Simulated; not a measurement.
# CrO3Sc, LDA with spin-orbit coupling: a self-consistent calculation at fixed positions

Program: an electronic-structure code (development build), plane waves with its own PAW datasets. The cell is a known structure type with other elements put in, at an estimated volume. It was generated, and needn't be a real material.

## Input

Lengths are in Å, energies in eV and positions fractional. Keys for the starting density, mixing and convergence are left out.

```yaml
crystal:
  lattice:
    - [3.68187522, 0.0, 0.0]
    - [0.0, 3.68187522, 0.0]
    - [0.0, 0.0, 3.68187522]
  atoms:
    - { symbol: Cr, position: [0.5, 0.5, 0.5], spin: 3, spin_axis: [0.0, 0.0, 1.0] }
    - { symbol: O, position: [0.5, 0.5, 0.0] }
    - { symbol: O, position: [0.0, 0.5, 0.5] }
    - { symbol: O, position: [0.5, 0.0, 0.5] }
    - { symbol: Sc, position: [0.0, 0.0, 0.0] }
kpoints:
  mp_grid: { grid: [5, 5, 5], shift: [0.0, 0.0, 0.0] }
magnetization:
  noncollinear: true
  spin_orbit: true
scf:
  occupations: { method: fermi_dirac }
hamiltonian:
  pseudopotentials: { kind: paw_fr }
  xc: lda
basis:
  ecutwfc: 420
```

## Result

- Free energy: -7081.6734 eV per cell, -1416.3347 eV per atom (its zero depends on the PAW datasets)
- Energy extrapolated to zero smearing: -7081.6265 eV per cell
- Valence electrons: 43
- k-points at the start of the run: 18
- Spin: spinor wavefunctions
- Total spin moment of the cell: about (0.0, 0.0, 2.5) μB

Electrons near each atom are the smooth valence density's integral over a sphere (radii in Å: Cr 1.40, O 0.95, Sc 1.40). The spheres may overlap, only waves up to 11 Å⁻¹ are summed, and the values aren't ionic charges. The spin moments are the program's own, under a smooth weight round each atom that overlaps its neighbours', so an atom can show some of a neighbour's spin and they needn't add up to the total.

| Atom | Electrons | Spin moment (x, y, z), μB |
|---|---|---|
| Cr 1 | 15.69 | 0.00, 0.00, 1.89 |
| O 2 | 5.76 | 0.00, 0.00, 0.34 |
| O 3 | 5.76 | 0.00, 0.00, 0.34 |
| O 4 | 5.76 | 0.00, 0.00, 0.34 |
| Sc 5 | 9.25 | 0.00, 0.00, 0.17 |

Long-wave Fourier components of the smooth valence density, as its integral over the cell times exp(-iG·r), in electrons:

| h k l | d, Å | Re | Im |
|---|---|---|---|
| 0 0 1 | 3.682 | -8.17 | 0.00 |
| 0 1 0 | 3.682 | -8.17 | 0.00 |
| 1 0 0 | 3.682 | -8.17 | 0.00 |
| 0 1 1 | 2.603 | 9.87 | 0.00 |
| 0 1 -1 | 2.603 | 9.87 | 0.00 |
| 1 0 1 | 2.603 | 9.87 | 0.00 |
| 1 0 -1 | 2.603 | 9.87 | 0.00 |
| 1 1 0 | 2.603 | 9.87 | 0.00 |
| 1 -1 0 | 2.603 | 9.87 | 0.00 |
| 1 1 1 | 2.126 | 7.15 | 0.00 |
| 1 1 -1 | 2.126 | 7.15 | 0.00 |
| 1 -1 1 | 2.126 | 7.15 | 0.00 |
| 1 -1 -1 | 2.126 | 7.15 | 0.00 |
| 0 0 2 | 1.841 | 17.5 | 0.00 |

This state isn't known to be the ground state.
